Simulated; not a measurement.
# O4S2Sc4, PBE: a self-consistent calculation at fixed positions

Program: an electronic-structure code (development build), plane waves with its own PAW datasets. The cell is strained, with displaced atoms. It was generated, and needn't be a real material.

## Input

Lengths are in Å, energies in eV and positions fractional. Keys for the starting density, mixing and convergence are left out.

```yaml
crystal:
  lattice:
    - [1.77007, 3.054364, -0.01084]
    - [-1.750723, 3.043194, -0.01588]
    - [0.017927, -0.054871, 12.432415]
  atoms:
    - { symbol: O, position: [0.335973, 0.345157, 0.064885] }
    - { symbol: O, position: [0.655582, 0.704631, 0.562858] }
    - { symbol: O, position: [0.332596, 0.355479, 0.427165] }
    - { symbol: O, position: [0.673304, 0.651088, 0.933221] }
    - { symbol: S, position: [0.988593, 0.994088, 0.256097] }
    - { symbol: S, position: [0.02915, 0.976331, 0.741065] }
    - { symbol: Sc, position: [0.327418, 0.36075, 0.893055] }
    - { symbol: Sc, position: [0.660347, 0.678502, 0.387952] }
    - { symbol: Sc, position: [0.317396, 0.359165, 0.60941] }
    - { symbol: Sc, position: [0.692953, 0.623012, 0.111764] }
kpoints:
  mp_grid: { grid: [6, 6, 2], shift: [0.0, 0.5, 0.0] }
magnetization:
  spin_polarized: false
scf:
  occupations: { method: fermi_dirac }
  lower_state_search: "off"
hamiltonian:
  pseudopotentials: { kind: paw }
  xc: pbe
basis:
  ecutwfc: 420
```

## Result

- Free energy: -12637.0353 eV per cell, -1263.7035 eV per atom (its zero depends on the PAW datasets)
- Energy extrapolated to zero smearing: -12637.0353 eV per cell
- Valence electrons: 80
- k-points at the start of the run: 36
- Spin: not polarised

Electrons near each atom are the smooth valence density's integral over a sphere (radii in Å: O 0.95, S 1.32, Sc 1.40). The spheres may overlap, only waves up to 11 Å⁻¹ are summed, and the values aren't ionic charges.

| Atom | Electrons |
|---|---|
| O 1 | 5.76 |
| O 2 | 5.74 |
| O 3 | 5.75 |
| O 4 | 5.75 |
| S 5 | 5.53 |
| S 6 | 5.51 |
| Sc 7 | 9.91 |
| Sc 8 | 9.98 |
| Sc 9 | 9.89 |
| Sc 10 | 9.86 |

Long-wave Fourier components of the smooth valence density, as the integral over the cell of the density times exp(-iG·r), in electrons:

| h k l | d, Å | Re | Im |
|---|---|---|---|
| 0 0 1 | 12.432 | -0.39 | -0.66 |
| 0 0 2 | 6.216 | 12.0 | 0.33 |
| 0 0 3 | 4.144 | 1.89 | 0.32 |
| 0 0 4 | 3.108 | -20.4 | 0.38 |
| 1 0 0 | 3.057 | -15.2 | -0.44 |
| 1 1 0 | 3.049 | -14.5 | 1.37 |
| 0 1 0 | 3.041 | -19.5 | 1.64 |
| 1 0 -1 | 2.970 | -7.97 | 0.53 |
| 1 0 1 | 2.968 | 9.22 | 0.88 |
| 1 1 -1 | 2.967 | 8.70 | -0.71 |
| 0 1 -1 | 2.958 | -8.71 | -2.19 |
| 1 1 1 | 2.955 | -6.13 | -0.50 |
| 0 1 1 | 2.949 | 3.20 | -1.60 |
| 1 1 -2 | 2.747 | -11.6 | 0.50 |

This state isn't known to be the ground state.
